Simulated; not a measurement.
# Se2ErRb, r2SCAN with spin-orbit coupling: a self-consistent calculation at fixed positions

Program: an electronic-structure code (development build), plane waves with its own PAW datasets. The cell is strained, with displaced atoms. It was generated, and needn't be a real material.

## Input

Lengths are in Å, energies in eV and positions fractional. Keys for the starting density, mixing and convergence are left out.

```yaml
crystal:
  lattice:
    - [4.239602, -0.010072, -0.006459]
    - [-2.128524, 3.478477, 0.082859]
    - [-0.006405, -2.141679, 7.629462]
  atoms:
    - { symbol: Se, position: [0.316603, 0.504461, 0.71229] }
    - { symbol: Se, position: [0.757276, 0.47337, 0.287902] }
    - { symbol: Er, position: [0.503328, 0.92949, 0.486907], spin: 3, spin_axis: [-0.61471, -0.11525, -0.78029] }
    - { symbol: Rb, position: [0.952041, 0.982847, 0.988711] }
kpoints:
  mp_grid: { grid: [5, 5, 3], shift: [0.0, 0.5, 0.5] }
magnetization:
  noncollinear: true
  spin_orbit: true
scf:
  occupations: { method: fermi_dirac }
hamiltonian:
  pseudopotentials: { kind: paw_fr }
  xc: r2scan
basis:
  ecutwfc: 500
```

## Result

- Free energy: -26308.5454 eV per cell, -6577.1363 eV per atom (its zero depends on the PAW datasets)
- Energy extrapolated to zero smearing: -26308.5445 eV per cell
- Valence electrons: 63
- k-points at the start of the run: 75
- Spin: spinor wavefunctions
- Total spin moment of the cell: about (-1.8, -0.3, -2.3) μB

Electrons near each atom are the smooth valence density's integral over a sphere (radii in Å: Se 1.40, Er 1.40, Rb 1.40). The spheres may overlap, only waves up to 11 Å⁻¹ are summed, and the values aren't ionic charges. The spin moments are the program's own, under a smooth weight round each atom that overlaps its neighbours', so an atom can show some of a neighbour's spin and they needn't add up to the total.

| Atom | Electrons | Spin moment (x, y, z), μB |
|---|---|---|
| Se 1 | 15.20 | 0.00, 0.00, -0.01 |
| Se 2 | 15.20 | 0.00, 0.00, 0.00 |
| Er 3 | 19.78 | -1.74, -0.33, -2.21 |
| Rb 4 | 7.53 | 0.00, 0.00, 0.00 |

Long-wave Fourier components of the smooth valence density, as its integral over the cell times exp(-iG·r), in electrons:

| h k l | d, Å | Re | Im |
|---|---|---|---|
| 0 0 1 | 7.676 | -19.5 | -1.08 |
| 0 0 2 | 3.838 | -0.91 | 3.47 |
| 1 -1 0 | 3.596 | -7.12 | 7.46 |
| 1 0 0 | 3.579 | -15.4 | 2.87 |
| 1 -1 1 | 3.433 | -3.37 | 2.49 |
| 1 0 -1 | 3.424 | -0.92 | 4.50 |
| 0 1 -1 | 3.409 | -1.75 | -4.73 |
| 0 1 0 | 3.366 | -4.76 | 5.49 |
| 1 -1 -1 | 3.105 | 37.2 | -13.4 |
| 1 0 1 | 3.088 | 40.4 | -2.71 |
| 0 1 -2 | 2.914 | 35.5 | 4.99 |
| 0 1 1 | 2.835 | -5.22 | -6.10 |
| 1 -1 2 | 2.813 | -1.92 | 2.95 |
| 1 0 -2 | 2.813 | 2.82 | 0.19 |

A later search on this cell and these settings reached a state 1.1 meV per atom lower, so the state above isn't the ground state. An open f shell has many self-consistent states, and a run often ends in a higher one.
